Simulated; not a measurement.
# BaSrYO6Re, r2SCAN: a self-consistent calculation at fixed positions

Program: an electronic-structure code (development build), plane waves with its own PAW datasets. The cell is a crystal's, with a point defect. It was generated, and needn't be a real material.

## Input

Lengths are in Å, energies in eV and positions fractional. Keys for the starting density, mixing and convergence are left out.

```yaml
crystal:
  lattice:
    - [-0.031439, 4.062627, 4.113339]
    - [4.13661, -0.037709, 4.11961]
    - [4.126423, 4.05871, -0.027522]
  atoms:
    - { symbol: Ba, position: [0.251331, 0.249416, 0.256042] }
    - { symbol: Sr, position: [0.737195, 0.761668, 0.756997] }
    - { symbol: "Y", position: [0.493222, 0.493464, 0.504489] }
    - { symbol: O, position: [0.751883, 0.247469, 0.252029] }
    - { symbol: O, position: [0.248368, 0.746888, 0.260082] }
    - { symbol: O, position: [0.264217, 0.73407, 0.752364] }
    - { symbol: O, position: [0.740376, 0.242275, 0.762492] }
    - { symbol: O, position: [0.264203, 0.253385, 0.740928] }
    - { symbol: O, position: [0.756783, 0.743861, 0.243795] }
    - { symbol: Re, position: [0.993504, 0.008129, 0.005] }
kpoints:
  mp_grid: { grid: [4, 4, 4], shift: [0.0, 0.0, 0.0] }
magnetization:
  spin_polarized: false
scf:
  occupations: { method: fermi_dirac, width: 0.1287 }
  lower_state_search: "off"
hamiltonian:
  pseudopotentials: { kind: paw }
  xc: r2scan
basis:
  ecutwfc: 500
```

## Result

- Free energy: -27681.7619 eV per cell, -2768.1762 eV per atom (its zero depends on the PAW datasets)
- Energy extrapolated to zero smearing: -27681.6131 eV per cell
- Valence electrons: 82
- k-points at the start of the run: 36
- Spin: not polarised

Electrons near each atom are the smooth valence density's integral over a sphere (radii in Å: Ba 1.40, Sr 1.40, Y 1.40, O 0.95, Re 1.40). The spheres may overlap, only waves up to 11 Å⁻¹ are summed, and the values aren't ionic charges.

| Atom | Electrons |
|---|---|
| Ba 1 | 7.38 |
| Sr 2 | 7.95 |
| Y 3 | 10.07 |
| O 4 | 5.75 |
| O 5 | 5.76 |
| O 6 | 5.72 |
| O 7 | 5.75 |
| O 8 | 5.77 |
| O 9 | 5.71 |
| Re 10 | 13.66 |

Long-wave Fourier components of the smooth valence density, as its integral over the cell times exp(-iG·r), in electrons:

| h k l | d, Å | Re | Im |
|---|---|---|---|
| 0 1 0 | 4.777 | 3.31 | -0.21 |
| 1 0 0 | 4.767 | 1.84 | 0.74 |
| 0 0 1 | 4.761 | 3.47 | 0.55 |
| 1 1 1 | 4.719 | 2.55 | -1.53 |
| 0 1 1 | 4.147 | 16.5 | -0.09 |
| 1 1 0 | 4.130 | 16.4 | 1.89 |
| 1 0 1 | 4.079 | 16.4 | -0.28 |
| 1 0 -1 | 2.934 | 11.8 | 3.91 |
| 1 -1 0 | 2.923 | 11.8 | 1.67 |
| 1 2 1 | 2.919 | 11.7 | -1.01 |
| 0 1 -1 | 2.914 | 11.8 | 0.26 |
| 1 1 2 | 2.893 | 11.6 | 0.13 |
| 2 1 1 | 2.890 | 11.6 | 0.39 |
| 1 -1 -1 | 2.505 | 3.31 | -0.65 |

This state isn't known to be the ground state.
